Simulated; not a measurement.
# Fe, r2SCAN with spin-orbit coupling: a self-consistent calculation at fixed positions

Program: an electronic-structure code (development build), plane waves with its own PAW datasets. The cell is a known structure type with other elements put in, at an estimated volume. It was generated, and needn't be a real material.

## Input

Lengths are in Å, energies in eV and positions fractional. Keys for the starting density, mixing and convergence are left out.

```yaml
crystal:
  lattice:
    - [0.0, 1.819046, 1.819046]
    - [1.819046, 0.0, 1.819046]
    - [1.819046, 1.819046, 0.0]
  atoms:
    - { symbol: Fe, position: [0.0, 0.0, 0.0], spin: 4, spin_axis: [-0.67136, -0.73782, 0.06993] }
kpoints:
  mp_grid: { grid: [8, 8, 8], shift: [0.0, 0.0, 0.0] }
magnetization:
  noncollinear: true
  spin_orbit: true
scf:
  occupations: { method: fermi_dirac }
hamiltonian:
  pseudopotentials: { kind: paw_fr }
  xc: r2scan
basis:
  ecutwfc: 500
```

## Result

- Free energy: -4484.5587 eV per cell, -4484.5587 eV per atom (its zero depends on the PAW datasets)
- Energy extrapolated to zero smearing: -4484.5447 eV per cell
- Valence electrons: 16
- k-points at the start of the run: 260
- Spin: spinor wavefunctions
- Total spin moment of the cell: about (-1.8, -2.0, 0.2) μB

Electrons near each atom are the smooth valence density's integral over a sphere (radii in Å: Fe 1.40). The spheres may overlap, only waves up to 11 Å⁻¹ are summed, and the values aren't ionic charges. The spin moments are the program's own, under a smooth weight round each atom that overlaps its neighbours', so an atom can show some of a neighbour's spin and they needn't add up to the total.

| Atom | Electrons | Spin moment (x, y, z), μB |
|---|---|---|
| Fe 1 | 15.86 | -1.82, -2.00, 0.19 |

Long-wave Fourier components of the smooth valence density, as its integral over the cell times exp(-iG·r), in electrons:

| h k l | d, Å | Re | Im |
|---|---|---|---|
| 0 1 0 | 2.100 | 8.75 | 0.00 |
| 1 0 0 | 2.100 | 8.75 | 0.00 |
| 0 0 1 | 2.100 | 8.75 | 0.00 |
| 1 1 1 | 2.100 | 8.75 | 0.00 |
| 0 1 1 | 1.819 | 7.57 | 0.00 |
| 1 0 1 | 1.819 | 7.57 | 0.00 |
| 1 1 0 | 1.819 | 7.57 | 0.00 |
| 1 -1 0 | 1.286 | 4.63 | 0.00 |
| 0 1 -1 | 1.286 | 4.63 | 0.00 |
| 1 0 -1 | 1.286 | 4.63 | 0.00 |
| 1 2 1 | 1.286 | 4.63 | 0.00 |
| 2 1 1 | 1.286 | 4.63 | 0.00 |
| 1 1 2 | 1.286 | 4.63 | 0.00 |
| 0 1 2 | 1.097 | 3.20 | 0.00 |

This state isn't known to be the ground state.
